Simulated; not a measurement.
# CeFe5, PBE with spin-orbit coupling: a self-consistent calculation at fixed positions

Program: an electronic-structure code (development build), plane waves with its own PAW datasets. The cell matches entry 1524975 of the Crystallography Open Database, at 1.026 times its volume per atom.

## Input

Lengths are in Å, energies in eV and positions fractional. Keys for the starting density, mixing and convergence are left out.

```yaml
crystal:
  lattice:
    - [2.450528, 4.244435, 0.0]
    - [-2.450528, 4.244435, 0.0]
    - [0.0, 0.0, 4.033791]
  atoms:
    - { symbol: Ce, position: [0.0, 0.0, 0.0] }
    - { symbol: Fe, position: [0.3333, 0.3334, 0.0] }
    - { symbol: Fe, position: [0.6666, 0.6667, 0.0] }
    - { symbol: Fe, position: [0.5, 0.5, 0.5] }
    - { symbol: Fe, position: [0.5, 0.0, 0.5] }
    - { symbol: Fe, position: [0.0, 0.5, 0.5] }
kpoints:
  mp_grid: { grid: [4, 4, 5], shift: [0.0, 0.0, 0.0] }
magnetization:
  noncollinear: true
  spin_orbit: true
scf:
  occupations: { method: fermi_dirac, width: 0.124 }
hamiltonian:
  pseudopotentials: { kind: paw_fr }
  xc: pbe
basis:
  ecutwfc: 420
```

## Result

- Free energy: -28984.1042 eV per cell, -4830.6840 eV per atom (its zero depends on the PAW datasets)
- Energy extrapolated to zero smearing: -28983.7024 eV per cell
- Valence electrons: 92
- k-points at the start of the run: 21
- Spin: spinor wavefunctions, with every site's spin moment under 0.01 μB

Electrons near each atom are the smooth valence density's integral over a sphere (radii in Å: Ce 1.40, Fe 1.40). The spheres may overlap, only waves up to 11 Å⁻¹ are summed, and the values aren't ionic charges.

| Atom | Electrons |
|---|---|
| Ce 1 | 9.49 |
| Fe 2 | 16.03 |
| Fe 3 | 16.03 |
| Fe 4 | 16.04 |
| Fe 5 | 16.04 |
| Fe 6 | 16.04 |

Long-wave Fourier components of the smooth valence density, as its integral over the cell times exp(-iG·r), in electrons:

| h k l | d, Å | Re | Im |
|---|---|---|---|
| 0 1 0 | 4.244 | -19.5 | 0.00 |
| 1 0 0 | 4.244 | -19.5 | 0.00 |
| 1 1 0 | 4.244 | -19.5 | 0.00 |
| 0 0 1 | 4.034 | -6.26 | 0.00 |
| 0 1 1 | 2.924 | 4.34 | 0.00 |
| 0 1 -1 | 2.924 | 4.34 | 0.00 |
| 1 0 1 | 2.924 | 4.34 | 0.00 |
| 1 0 -1 | 2.924 | 4.34 | 0.00 |
| 1 1 1 | 2.924 | 4.34 | 0.00 |
| 1 1 -1 | 2.924 | 4.34 | 0.00 |
| 1 -1 0 | 2.450 | 12.9 | 0.01 |
| 1 2 0 | 2.450 | 12.9 | -0.01 |
| 2 1 0 | 2.450 | 12.9 | 0.01 |
| 0 2 0 | 2.122 | 19.5 | 0.01 |

This state isn't known to be the ground state. An open f shell has many self-consistent states, and a run often ends in a higher one.
